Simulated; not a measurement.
# ZrBr2, a composed functional: a self-consistent calculation at fixed positions

Program: an electronic-structure code (development build), plane waves with its own PAW datasets. The cell is a known structure type with other elements put in, at an estimated volume. It was generated, and needn't be a real material.

## Input

Lengths are in Å, energies in eV and positions fractional. Keys for the starting density, mixing and convergence are left out.

```yaml
crystal:
  lattice:
    - [3.854626, 0.0, 0.0]
    - [-1.927313, 3.338207, 0.0]
    - [0.0, 0.0, 6.333323]
  atoms:
    - { symbol: Zr, position: [0.0, 0.0, 0.0] }
    - { symbol: Br, position: [0.33333, 0.66667, 0.25] }
    - { symbol: Br, position: [0.66667, 0.33333, 0.75] }
kpoints:
  mp_grid: { grid: [5, 5, 3], shift: [0.0, 0.0, 0.5] }
magnetization:
  spin_polarized: false
scf:
  occupations: { method: gaussian, width: 0.0142 }
  lower_state_search: "off"
hamiltonian:
  pseudopotentials: { kind: paw }
  xc: { exchange: { slater: 0.37, b88: 0.63 }, correlation: lda }
basis:
  ecutwfc: 420
```

## Result

- Free energy: -9749.7226 eV per cell, -3249.9075 eV per atom (its zero depends on the PAW datasets)
- Energy extrapolated to zero smearing: -9749.7221 eV per cell
- Valence electrons: 26
- k-points at the start of the run: 12
- Spin: not polarised

Electrons near each atom are the smooth valence density's integral over a sphere (radii in Å: Zr 1.40, Br 1.40). The spheres may overlap, only waves up to 11 Å⁻¹ are summed, and the values aren't ionic charges.

| Atom | Electrons |
|---|---|
| Zr 1 | 10.08 |
| Br 2 | 6.21 |
| Br 3 | 6.21 |

Long-wave Fourier components of the smooth valence density, as the integral over the cell of the density times exp(-iG·r), in electrons:

| h k l | d, Å | Re | Im |
|---|---|---|---|
| 0 0 1 | 6.333 | 9.91 | 0.00 |
| 1 0 0 | 3.338 | 3.25 | 0.00 |
| 0 1 0 | 3.338 | 3.25 | 0.00 |
| 1 -1 0 | 3.338 | 3.25 | 0.00 |
| 0 1 1 | 2.953 | 10.6 | 0.00 |
| 0 1 -1 | 2.953 | 1.01 | 0.00 |
| 1 0 1 | 2.953 | 1.01 | 0.00 |
| 1 0 -1 | 2.953 | 10.6 | 0.00 |
| 1 -1 1 | 2.953 | 10.6 | 0.00 |
| 1 -1 -1 | 2.953 | 1.01 | 0.00 |
| 1 0 2 | 2.297 | 5.53 | 0.00 |
| 1 0 -2 | 2.297 | 5.60 | 0.00 |
| 0 1 2 | 2.297 | 5.60 | 0.00 |
| 0 1 -2 | 2.297 | 5.53 | 0.00 |

This state isn't known to be the ground state.
